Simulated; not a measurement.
# Ir, a composed functional: a self-consistent calculation at fixed positions

Program: an electronic-structure code (development build), plane waves with its own PAW datasets. The system is an isolated atom, molecule or cluster in a periodic box.

## Input

Lengths are in Å, energies in eV and positions fractional. Keys for the starting density, mixing and convergence are left out.

```yaml
crystal:
  lattice:
    - [7.345155, 0.0, 0.0]
    - [0.0, 7.345155, 0.0]
    - [0.0, 0.0, 7.345155]
  atoms:
    - { symbol: Ir, position: [0.5, 0.5, 0.5], spin: 3.0 }
kpoints:
  mp_grid: { grid: [1, 1, 1], shift: [0.0, 0.0, 0.0] }
magnetization:
  spin_polarized: true
scf:
  occupations: { method: gaussian, width: 0.0162 }
hamiltonian:
  pseudopotentials: { kind: paw }
  xc: { exchange: r2scan, correlation: pbe }
basis:
  ecutwfc: 500
```

## Result

- Free energy: -11939.4360 eV per cell, -11939.4360 eV per atom (its zero depends on the PAW datasets)
- Energy extrapolated to zero smearing: -11939.4360 eV per cell
- Valence electrons: 17
- k-points at the start of the run: 1 (the crystal's symmetry wasn't imposed)
- Spin: collinear
- Total spin moment of the cell: about 3.0 μB

Electrons near each atom are the smooth valence density's integral over a sphere (radii in Å: Ir 1.40). The spheres may overlap, only waves up to 11 Å⁻¹ are summed, and the values aren't ionic charges. The spin moments are the program's own, from other spheres that don't overlap.

| Atom | Electrons | Spin moment, μB |
|---|---|---|
| Ir 1 | 15.32 | 2.99 |

Long-wave Fourier components of the smooth valence density, as its integral over the cell times exp(-iG·r), in electrons:

| h k l | d, Å | Re | Im |
|---|---|---|---|
| 0 0 1 | 7.345 | -15.4 | 0.00 |
| 0 1 0 | 7.345 | -15.4 | 0.00 |
| 1 0 0 | 7.345 | -15.4 | 0.00 |
| 0 1 1 | 5.194 | 14.1 | 0.00 |
| 0 1 -1 | 5.194 | 13.9 | 0.00 |
| 1 0 1 | 5.194 | 14.1 | 0.00 |
| 1 0 -1 | 5.194 | 13.9 | 0.00 |
| 1 1 0 | 5.194 | 14.1 | 0.00 |
| 1 -1 0 | 5.194 | 13.9 | 0.00 |
| 1 1 1 | 4.241 | -13.0 | 0.00 |
| 1 1 -1 | 4.241 | -12.7 | 0.00 |
| 1 -1 1 | 4.241 | -12.7 | 0.00 |
| 1 -1 -1 | 4.241 | -12.7 | 0.00 |
| 0 0 2 | 3.673 | 11.7 | 0.00 |

This state isn't known to be the ground state.
